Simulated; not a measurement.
# Ru3Er4Ge4, LDA: a self-consistent calculation at fixed positions

Program: an electronic-structure code (development build), plane waves with its own PAW datasets. The cell is a crystal's, with a point defect. It was generated, and needn't be a real material.

## Input

Lengths are in Å, energies in eV and positions fractional. Keys for the starting density, mixing and convergence are left out.

```yaml
crystal:
  lattice:
    - [6.979417, 0.047399, 0.105009]
    - [0.029547, 4.465222, 0.076191]
    - [0.10982, 0.127826, 7.226387]
  atoms:
    - { symbol: Ru, position: [0.35454, 0.228987, 0.443352] }
    - { symbol: Ru, position: [0.154167, 0.747705, 0.939829] }
    - { symbol: Ru, position: [0.83615, 0.25994, 0.057258] }
    - { symbol: Er, position: [0.00743, 0.262035, 0.698081] }
    - { symbol: Er, position: [0.490076, 0.75409, 0.203267] }
    - { symbol: Er, position: [0.492538, 0.246363, 0.81192] }
    - { symbol: Er, position: [0.98282, 0.752358, 0.288065] }
    - { symbol: Ge, position: [0.226172, 0.24593, 0.095762] }
    - { symbol: Ge, position: [0.303454, 0.756315, 0.588748] }
    - { symbol: Ge, position: [0.701493, 0.248884, 0.388706] }
    - { symbol: Ge, position: [0.788411, 0.765096, 0.885475] }
kpoints:
  mp_grid: { grid: [3, 4, 3], shift: [0.0, 0.0, 0.5] }
magnetization:
  spin_polarized: false
scf:
  occupations: { method: fermi_dirac }
  lower_state_search: "off"
hamiltonian:
  pseudopotentials: { kind: paw }
  xc: lda
basis:
  ecutwfc: 420
```

## Result

- Free energy: -81591.2191 eV per cell, -7417.3836 eV per atom (its zero depends on the PAW datasets)
- Energy extrapolated to zero smearing: -81590.1123 eV per cell
- Valence electrons: 192
- k-points at the start of the run: 19
- Spin: not polarised

Electrons near each atom are the smooth valence density's integral over a sphere (radii in Å: Ru 1.40, Er 1.40, Ge 1.40). The spheres may overlap, only waves up to 11 Å⁻¹ are summed, and the values aren't ionic charges.

| Atom | Electrons |
|---|---|
| Ru 1 | 15.33 |
| Ru 2 | 15.21 |
| Ru 3 | 15.18 |
| Er 4 | 20.14 |
| Er 5 | 20.12 |
| Er 6 | 20.12 |
| Er 7 | 20.13 |
| Ge 8 | 13.22 |
| Ge 9 | 13.17 |
| Ge 10 | 13.11 |
| Ge 11 | 13.13 |

Long-wave Fourier components of the smooth valence density, as its integral over the cell times exp(-iG·r), in electrons:

| h k l | d, Å | Re | Im |
|---|---|---|---|
| 0 0 1 | 7.221 | 15.3 | -6.26 |
| 1 0 0 | 6.977 | 3.58 | -12.1 |
| 1 0 1 | 5.094 | 14.0 | 13.9 |
| 1 0 -1 | 4.944 | 2.31 | 4.75 |
| 0 1 0 | 4.463 | 2.45 | -12.5 |
| 0 1 1 | 3.856 | 23.6 | 7.86 |
| 1 1 0 | 3.781 | 4.30 | 6.97 |
| 0 1 -1 | 3.739 | -25.5 | 9.93 |
| 1 -1 0 | 3.738 | -10.4 | -9.43 |
| 0 0 2 | 3.610 | -15.4 | 9.20 |
| 2 0 0 | 3.488 | 14.9 | 17.7 |
| 1 1 1 | 3.414 | -6.94 | -0.96 |
| 1 -1 -1 | 3.337 | 8.40 | 4.12 |
| 1 -1 1 | 3.302 | 6.22 | 2.03 |

This state isn't known to be the ground state.
